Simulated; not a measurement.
# P2Ir2Ba, revPBE: a self-consistent calculation at fixed positions

Program: an electronic-structure code (development build), plane waves with its own PAW datasets. The cell is a crystal's, with a point defect. It was generated, and needn't be a real material.

## Input

Lengths are in Å, energies in eV and positions fractional. Keys for the starting density, mixing and convergence are left out.

```yaml
crystal:
  lattice:
    - [-0.073151, 4.016009, 0.078158]
    - [3.821327, -0.073151, 0.056291]
    - [1.784416, 1.846923, -6.278577]
  atoms:
    - { symbol: P, position: [0.352368, 0.348099, 0.29089] }
    - { symbol: Ir, position: [0.641167, 0.631629, 0.710798] }
    - { symbol: Ir, position: [0.742711, 0.262633, 0.499395] }
    - { symbol: P, position: [0.242261, 0.728667, 0.502624] }
    - { symbol: Ba, position: [0.997618, 0.002044, 0.003792] }
kpoints:
  mp_grid: { grid: [5, 5, 3], shift: [0.0, 0.0, 0.0] }
magnetization:
  spin_polarized: false
scf:
  occupations: { method: fermi_dirac }
  lower_state_search: "off"
hamiltonian:
  pseudopotentials: { kind: paw }
  xc: revpbe
basis:
  ecutwfc: 420
```

## Result

- Free energy: -31361.0193 eV per cell, -6272.2039 eV per atom (its zero depends on the PAW datasets)
- Energy extrapolated to zero smearing: -31360.9499 eV per cell
- Valence electrons: 54
- k-points at the start of the run: 38
- Spin: not polarised

Electrons near each atom are the smooth valence density's integral over a sphere (radii in Å: P 1.39, Ir 1.40, Ba 1.40). The spheres may overlap, only waves up to 11 Å⁻¹ are summed, and the values aren't ionic charges.

| Atom | Electrons |
|---|---|
| P 1 | 4.90 |
| Ir 2 | 16.49 |
| Ir 3 | 16.52 |
| P 4 | 4.97 |
| Ba 5 | 7.45 |

Long-wave Fourier components of the smooth valence density, as its integral over the cell times exp(-iG·r), in electrons:

| h k l | d, Å | Re | Im |
|---|---|---|---|
| 0 0 1 | 6.340 | -15.9 | 10.5 |
| 1 0 0 | 3.869 | -4.76 | 16.9 |
| 1 0 1 | 3.781 | -3.45 | -17.1 |
| 0 1 0 | 3.687 | -6.04 | -2.76 |
| 0 1 1 | 3.626 | -2.23 | 1.17 |
| 0 0 2 | 3.170 | 5.12 | -4.14 |
| 1 0 -1 | 2.969 | 14.1 | -4.50 |
| 0 1 -1 | 2.877 | 14.0 | 11.9 |
| 1 0 2 | 2.853 | 12.7 | 4.81 |
| 1 -1 0 | 2.820 | 3.13 | -1.59 |
| 0 1 2 | 2.792 | 12.2 | -10.3 |
| 1 1 1 | 2.714 | 2.76 | 1.00 |
| 1 -1 -1 | 2.582 | 9.19 | -5.82 |
| 1 -1 1 | 2.571 | 10.0 | 8.11 |

This state isn't known to be the ground state.
